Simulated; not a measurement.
# Cs2Br6Nb, HSE06: a self-consistent calculation at fixed positions

Program: an electronic-structure code (development build), plane waves with its own PAW datasets. The cell is a known structure type with other elements put in, then strained and with its atoms displaced. It was generated, and needn't be a real material.

## Input

Lengths are in Å, energies in eV and positions fractional. Keys for the starting density, mixing and convergence are left out.

```yaml
crystal:
  lattice:
    - [-0.008944, 5.304262, 5.315312]
    - [5.382519, 0.008381, 5.297987]
    - [5.467335, 5.371753, -0.076436]
  atoms:
    - { symbol: Cs, position: [0.259278, 0.245374, 0.244655] }
    - { symbol: Cs, position: [0.742687, 0.747327, 0.746324] }
    - { symbol: Br, position: [0.741782, 0.271651, 0.221982] }
    - { symbol: Br, position: [0.225389, 0.743219, 0.258813] }
    - { symbol: Br, position: [0.244952, 0.7629, 0.758022] }
    - { symbol: Br, position: [0.7679, 0.240964, 0.74341] }
    - { symbol: Br, position: [0.27007, 0.244297, 0.748734] }
    - { symbol: Br, position: [0.754102, 0.746578, 0.242316] }
    - { symbol: Nb, position: [0.01998, 0.988085, 0.019341] }
kpoints:
  mp_grid: { grid: [2, 2, 2], shift: [0, 0, 0] }
magnetization:
  spin_polarized: false
scf:
  occupations: { method: fermi_dirac, width: 0.0101 }
hamiltonian:
  pseudopotentials: { kind: paw }
  xc: hse06
basis:
  ecutwfc: 420
```

## Result

The hybrid ran on the mesh above. Its free energy and density were then corrected to a 3×3×3 mesh, by adding the change that a PBE run showed between the two meshes.

- Free energy: -32627.8376 eV per cell, -3625.3153 eV per atom (its zero depends on the PAW datasets)
- Valence electrons: 73
- k-points at the start of the run: 8
- Spin: not polarised

Electrons near each atom are the smooth valence density's integral over a sphere (radii in Å: Cs 1.40, Br 1.40, Nb 1.40). The spheres may overlap, only waves up to 11 Å⁻¹ are summed, and the values aren't ionic charges.

| Atom | Electrons |
|---|---|
| Cs 1 | 6.69 |
| Cs 2 | 6.69 |
| Br 3 | 6.10 |
| Br 4 | 6.18 |
| Br 5 | 6.10 |
| Br 6 | 6.08 |
| Br 7 | 6.08 |
| Br 8 | 6.09 |
| Nb 9 | 10.98 |

Long-wave Fourier components of the smooth valence density, as its integral over the cell times exp(-iG·r), in electrons:

| h k l | d, Å | Re | Im |
|---|---|---|---|
| 0 0 1 | 6.287 | 11.8 | -1.03 |
| 1 0 0 | 6.183 | 10.7 | -1.08 |
| 1 1 1 | 6.169 | 12.3 | -1.54 |
| 0 1 0 | 6.157 | 10.6 | 0.70 |
| 0 1 1 | 5.428 | 8.54 | 0.47 |
| 1 1 0 | 5.344 | 8.35 | -0.19 |
| 1 0 1 | 5.333 | 8.34 | -2.33 |
| 1 0 -1 | 3.842 | 8.69 | 0.90 |
| 1 1 2 | 3.831 | 8.67 | -2.65 |
| 0 1 -1 | 3.796 | 8.45 | -0.21 |
| 1 -1 0 | 3.778 | 8.65 | -3.74 |
| 1 2 1 | 3.776 | 8.59 | 1.53 |
| 2 1 1 | 3.755 | 8.50 | -1.68 |
| 0 1 2 | 3.295 | 5.16 | -1.25 |

This state isn't known to be the ground state.
